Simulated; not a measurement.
# Ni2S2Fe2O2, PBE with spin-orbit coupling: a self-consistent calculation at fixed positions

Program: an electronic-structure code (development build), plane waves with its own PAW datasets. The cell is a known structure type with other elements put in, at an estimated volume. It was generated, and needn't be a real material.

## Input

Lengths are in Å, energies in eV and positions fractional. Keys for the starting density, mixing and convergence are left out.

```yaml
crystal:
  lattice:
    - [3.760097, 0.0, 0.0]
    - [0.0, 3.760097, 0.0]
    - [0.0, 0.0, 8.505203]
  atoms:
    - { symbol: Ni, position: [0.75, 0.25, 0.5], spin: 2, spin_axis: [1.0, 0.0, 0.0] }
    - { symbol: Ni, position: [0.25, 0.75, 0.5], spin: 2, spin_axis: [1.0, 0.0, 0.0] }
    - { symbol: S, position: [0.25, 0.25, 0.3442] }
    - { symbol: S, position: [0.75, 0.75, 0.6558] }
    - { symbol: Fe, position: [0.25, 0.75, 0.0], spin: 4, spin_axis: [1.0, 0.0, 0.0] }
    - { symbol: Fe, position: [0.75, 0.25, 0.0], spin: 4, spin_axis: [1.0, 0.0, 0.0] }
    - { symbol: O, position: [0.25, 0.25, 0.9256] }
    - { symbol: O, position: [0.75, 0.75, 0.0744] }
kpoints:
  mp_grid: { grid: [5, 5, 2], shift: [0.5, 0.5, 0.5] }
magnetization:
  noncollinear: true
  spin_orbit: true
scf:
  occupations: { method: methfessel_paxton, width: 0.0295 }
hamiltonian:
  pseudopotentials: { kind: paw_fr }
  xc: pbe
basis:
  ecutwfc: 420
```

## Result

- Free energy: -23579.1951 eV per cell, -2947.3994 eV per atom (its zero depends on the PAW datasets)
- Energy extrapolated to zero smearing: -23579.1951 eV per cell
- Valence electrons: 92
- k-points at the start of the run: 9
- Spin: spinor wavefunctions
- Total spin moment of the cell: about (9.1, 0.0, 0.0) μB

Electrons near each atom are the smooth valence density's integral over a sphere (radii in Å: Ni 1.38, S 1.32, Fe 1.40, O 0.95). The spheres may overlap, only waves up to 11 Å⁻¹ are summed, and the values aren't ionic charges. The spin moments are the program's own, under a smooth weight round each atom that overlaps its neighbours', so an atom can show some of a neighbour's spin and they needn't add up to the total.

| Atom | Electrons | Spin moment (x, y, z), μB |
|---|---|---|
| Ni 1 | 17.84 | 0.35, 0.00, 0.00 |
| Ni 2 | 17.84 | 0.35, 0.00, 0.00 |
| S 3 | 5.36 | 0.10, 0.00, 0.00 |
| S 4 | 5.36 | 0.10, 0.00, 0.00 |
| Fe 5 | 15.87 | 3.49, 0.00, 0.00 |
| Fe 6 | 15.87 | 3.49, 0.00, 0.00 |
| O 7 | 5.72 | 0.91, 0.00, 0.00 |
| O 8 | 5.72 | 0.91, 0.00, 0.00 |

Long-wave Fourier components of the smooth valence density, as its integral over the cell times exp(-iG·r), in electrons:

| h k l | d, Å | Re | Im |
|---|---|---|---|
| 0 0 1 | 8.505 | 0.06 | 0.00 |
| 0 0 2 | 4.253 | 60.3 | 0.00 |
| 0 1 1 | 3.439 | -0.84 | 0.00 |
| 0 1 -1 | 3.439 | 0.84 | 0.00 |
| 1 0 1 | 3.439 | -0.84 | 0.00 |
| 1 0 -1 | 3.439 | 0.84 | 0.00 |
| 0 0 3 | 2.835 | 1.59 | 0.00 |
| 0 1 2 | 2.817 | 11.1 | 0.00 |
| 0 1 -2 | 2.817 | -11.1 | 0.00 |
| 1 0 2 | 2.817 | 11.1 | 0.00 |
| 1 0 -2 | 2.817 | -11.1 | 0.00 |
| 1 1 0 | 2.659 | 34.1 | 0.00 |
| 1 -1 0 | 2.659 | -34.1 | 0.00 |
| 1 1 1 | 2.538 | -9.43 | 0.00 |

A later search on this cell and these settings reached a state 7.3 meV per atom lower, so the state above isn't the ground state.
